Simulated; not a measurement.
# Sr2H2I2, BLYP: a self-consistent calculation at fixed positions

Program: an electronic-structure code (development build), plane waves with its own PAW datasets. The cell is a known structure type with other elements put in, at an estimated volume, with no exact symmetry. It was generated, and needn't be a real material.

## Input

Lengths are in Å, energies in eV and positions fractional. Keys for the starting density, mixing and convergence are left out.

```yaml
crystal:
  lattice:
    - [4.42745984, -0.04261583, -0.01091506]
    - [-0.04261583, 4.45952093, -0.01824218]
    - [-0.02110035, -0.03526638, 8.63368112]
  atoms:
    - { symbol: Sr, position: [0.99749, 0.51974, 0.189768] }
    - { symbol: Sr, position: [0.473326, 0.016227, 0.79421] }
    - { symbol: H, position: [0.056808, 0.028021, 0.966491] }
    - { symbol: H, position: [0.499286, 0.485342, 0.996325] }
    - { symbol: I, position: [0.981959, 0.439471, 0.696787] }
    - { symbol: I, position: [0.504101, 0.952291, 0.282435] }
kpoints:
  mp_grid: { grid: [4, 4, 2], shift: [0.0, 0.0, 0.5] }
magnetization:
  spin_polarized: false
scf:
  occupations: { method: fermi_dirac }
  lower_state_search: "off"
hamiltonian:
  pseudopotentials: { kind: paw }
  xc: blyp
basis:
  ecutwfc: 420
```

## Result

- Free energy: -22212.1459 eV per cell, -3702.0243 eV per atom (its zero depends on the PAW datasets)
- Energy extrapolated to zero smearing: -22212.1459 eV per cell
- Valence electrons: 56
- k-points at the start of the run: 16
- Spin: not polarised

Electrons near each atom are the smooth valence density's integral over a sphere (radii in Å: Sr 1.40, H 0.66, I 1.40). The spheres may overlap, only waves up to 11 Å⁻¹ are summed, and the values aren't ionic charges.

| Atom | Electrons |
|---|---|
| Sr 1 | 7.99 |
| Sr 2 | 8.02 |
| H 3 | 0.63 |
| H 4 | 0.62 |
| I 5 | 15.22 |
| I 6 | 15.22 |

Long-wave Fourier components of the smooth valence density, as its integral over the cell times exp(-iG·r), in electrons:

| h k l | d, Å | Re | Im |
|---|---|---|---|
| 0 0 1 | 8.633 | -0.63 | 0.01 |
| 0 1 0 | 4.459 | 0.37 | -1.13 |
| 1 0 0 | 4.427 | -0.06 | 0.48 |
| 0 0 2 | 4.317 | -30.3 | -3.48 |
| 0 1 -1 | 3.975 | -8.56 | 11.7 |
| 0 1 1 | 3.948 | 10.1 | -10.4 |
| 1 0 -1 | 3.947 | -1.15 | -13.8 |
| 1 0 1 | 3.931 | -0.91 | 11.5 |
| 1 -1 0 | 3.172 | -28.2 | 3.97 |
| 0 1 -2 | 3.114 | 0.70 | -16.2 |
| 1 1 0 | 3.112 | -27.2 | -7.94 |
| 1 0 -2 | 3.098 | 0.65 | 15.3 |
| 0 1 2 | 3.089 | -5.17 | 16.0 |
| 1 0 2 | 3.083 | 3.10 | -16.9 |

This state isn't known to be the ground state.
